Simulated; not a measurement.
# C7NClH6, r2SCAN: a self-consistent calculation at fixed positions

Program: an electronic-structure code (development build), plane waves with its own PAW datasets. The system is an isolated atom, molecule or cluster in a periodic box.

## Input

Lengths are in Å, energies in eV and positions fractional. Keys for the starting density, mixing and convergence are left out.

```yaml
crystal:
  lattice:
    - [14.933362, 0.0, 0.0]
    - [0.0, 15.040296, 0.0]
    - [0.0, 0.0, 12.6524]
  atoms:
    - { symbol: C, position: [0.541077111, 0.540733996, 0.465049919] }
    - { symbol: C, position: [0.458311605, 0.566372556, 0.426174739] }
    - { symbol: C, position: [0.390191726, 0.502623639, 0.415470234] }
    - { symbol: C, position: [0.399031075, 0.418383083, 0.451450763] }
    - { symbol: C, position: [0.477571302, 0.390262786, 0.492633615] }
    - { symbol: C, position: [0.552247314, 0.44963763, 0.505602211] }
    - { symbol: C, position: [0.617805318, 0.60423271, 0.474427313] }
    - { symbol: "N", position: [0.627410781, 0.655236134, 0.558479827] }
    - { symbol: Cl, position: [0.446801343, 0.675033946, 0.386297135] }
    - { symbol: H, position: [0.327293054, 0.527451715, 0.386401743] }
    - { symbol: H, position: [0.341379344, 0.371482741, 0.446980003] }
    - { symbol: H, position: [0.488726394, 0.324966054, 0.521681373] }
    - { symbol: H, position: [0.617615776, 0.43009747, 0.533231299] }
    - { symbol: H, position: [0.672706946, 0.605619912, 0.416349154] }
    - { symbol: H, position: [0.579303377, 0.652017769, 0.613702865] }
kpoints:
  mp_grid: { grid: [1, 1, 1], shift: [0.0, 0.0, 0.0] }
magnetization:
  spin_polarized: false
scf:
  occupations: { method: methfessel_paxton, width: 0.1215 }
  lower_state_search: "off"
hamiltonian:
  pseudopotentials: { kind: paw }
  xc: r2scan
total_charge: 1
basis:
  ecutwfc: 500
```

## Result

- Free energy: -3317.3779 eV per cell, -221.1585 eV per atom (its zero depends on the PAW datasets)
- Energy extrapolated to zero smearing: -3317.3687 eV per cell
- Valence electrons: 45
- k-points at the start of the run: 1
- Spin: not polarised

Electrons near each atom are the smooth valence density's integral over a sphere (radii in Å: C 1.06, N 1.02, Cl 1.28, H 0.66). The spheres may overlap, only waves up to 11 Å⁻¹ are summed, and the values aren't ionic charges.

| Atom | Electrons |
|---|---|
| C 1 | 4.63 |
| C 2 | 4.61 |
| C 3 | 4.76 |
| C 4 | 4.80 |
| C 5 | 4.68 |
| C 6 | 4.48 |
| C 7 | 4.66 |
| N 8 | 5.24 |
| Cl 9 | 6.33 |
| H 10 | 0.88 |
| H 11 | 0.83 |
| H 12 | 0.90 |
| H 13 | 0.88 |
| H 14 | 0.85 |
| H 15 | 0.97 |

Long-wave Fourier components of the smooth valence density, as its integral over the cell times exp(-iG·r), in electrons:

| h k l | d, Å | Re | Im |
|---|---|---|---|
| 0 1 0 | 15.040 | -34.0 | 9.02 |
| 1 0 0 | 14.933 | -37.3 | 0.10 |
| 0 0 1 | 12.652 | -39.8 | -9.29 |
| 1 1 0 | 10.597 | 23.7 | -6.36 |
| 1 -1 0 | 10.597 | 32.6 | 7.44 |
| 0 1 1 | 9.682 | 33.2 | 0.47 |
| 0 1 -1 | 9.682 | 27.6 | -13.9 |
| 1 0 1 | 9.653 | 27.9 | 7.02 |
| 1 0 -1 | 9.653 | 38.1 | -8.87 |
| 1 1 1 | 8.124 | -20.1 | -2.53 |
| 1 1 -1 | 8.124 | -21.5 | 12.6 |
| 1 -1 1 | 8.124 | -23.2 | -9.10 |
| 1 -1 -1 | 8.124 | -36.2 | -0.49 |
| 0 2 0 | 7.520 | 11.0 | -8.18 |

This state isn't known to be the ground state.
